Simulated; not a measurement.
# Fe2In4S8, a composed functional: a self-consistent calculation at fixed positions

Program: an electronic-structure code (development build), plane waves with its own PAW datasets. The cell is strained, with displaced atoms. It was generated, and needn't be a real material.

## Input

Lengths are in Å, energies in eV and positions fractional. Keys for the starting density, mixing and convergence are left out.

```yaml
crystal:
  lattice:
    - [0.06249, 5.453861, 5.152496]
    - [5.485349, 0.081228, 5.133759]
    - [5.570139, 5.519914, -0.003563]
  atoms:
    - { symbol: Fe, position: [0.995874, 0.981687, 0.018708] }
    - { symbol: Fe, position: [0.252806, 0.229447, 0.270565] }
    - { symbol: In, position: [0.647156, 0.634398, 0.596938] }
    - { symbol: In, position: [0.150441, 0.629753, 0.589862] }
    - { symbol: In, position: [0.577949, 0.688998, 0.107318] }
    - { symbol: In, position: [0.621221, 0.11858, 0.632907] }
    - { symbol: S, position: [0.3532, 0.407399, 0.392042] }
    - { symbol: S, position: [0.381611, 0.854044, 0.85085] }
    - { symbol: S, position: [0.402071, 0.375991, 0.811435] }
    - { symbol: S, position: [0.854647, 0.445502, 0.851056] }
    - { symbol: S, position: [0.844912, 0.383324, 0.408404] }
    - { symbol: S, position: [0.86366, 0.842441, 0.892833] }
    - { symbol: S, position: [0.330434, 0.856691, 0.438811] }
    - { symbol: S, position: [0.869849, 0.848262, 0.429607] }
kpoints:
  mp_grid: { grid: [3, 3, 3], shift: [0.5, 0.0, 0.0] }
magnetization:
  spin_polarized: false
scf:
  occupations: { method: fermi_dirac }
  lower_state_search: "off"
hamiltonian:
  pseudopotentials: { kind: paw }
  xc: { exchange: { b88: 0.46, pbe: 0.54 }, correlation: pbe }
total_charge: 1
basis:
  ecutwfc: 420
```

## Result

- Free energy: -38629.1083 eV per cell, -2759.2220 eV per atom (its zero depends on the PAW datasets)
- Energy extrapolated to zero smearing: -38628.7901 eV per cell
- Valence electrons: 131
- k-points at the start of the run: 14
- Spin: not polarised

Electrons near each atom are the smooth valence density's integral over a sphere (radii in Å: Fe 1.40, In 1.40, S 1.32). The spheres may overlap, only waves up to 11 Å⁻¹ are summed, and the values aren't ionic charges.

| Atom | Electrons |
|---|---|
| Fe 1 | 15.02 |
| Fe 2 | 15.09 |
| In 3 | 11.67 |
| In 4 | 11.95 |
| In 5 | 11.47 |
| In 6 | 11.48 |
| S 7 | 5.36 |
| S 8 | 5.32 |
| S 9 | 5.32 |
| S 10 | 5.25 |
| S 11 | 5.29 |
| S 12 | 5.32 |
| S 13 | 5.56 |
| S 14 | 5.47 |

Long-wave Fourier components of the smooth valence density, as its integral over the cell times exp(-iG·r), in electrons:

| h k l | d, Å | Re | Im |
|---|---|---|---|
| 0 0 1 | 6.240 | -10.2 | 3.46 |
| 1 1 1 | 6.234 | -2.36 | -3.18 |
| 1 0 0 | 6.145 | -4.24 | -0.53 |
| 0 1 0 | 6.116 | 0.90 | 11.0 |
| 0 1 1 | 5.495 | 5.64 | 0.07 |
| 1 0 1 | 5.445 | -5.25 | 0.06 |
| 1 1 0 | 5.145 | -1.57 | 0.72 |
| 1 1 2 | 3.921 | 25.8 | -4.32 |
| 1 -1 0 | 3.817 | 23.6 | 0.20 |
| 1 0 -1 | 3.764 | 25.6 | 6.47 |
| 1 2 1 | 3.748 | 25.1 | 3.43 |
| 2 1 1 | 3.745 | 25.0 | 4.54 |
| 0 1 -1 | 3.734 | 26.5 | 6.61 |
| 0 1 2 | 3.317 | 21.7 | 25.6 |

This state isn't known to be the ground state.
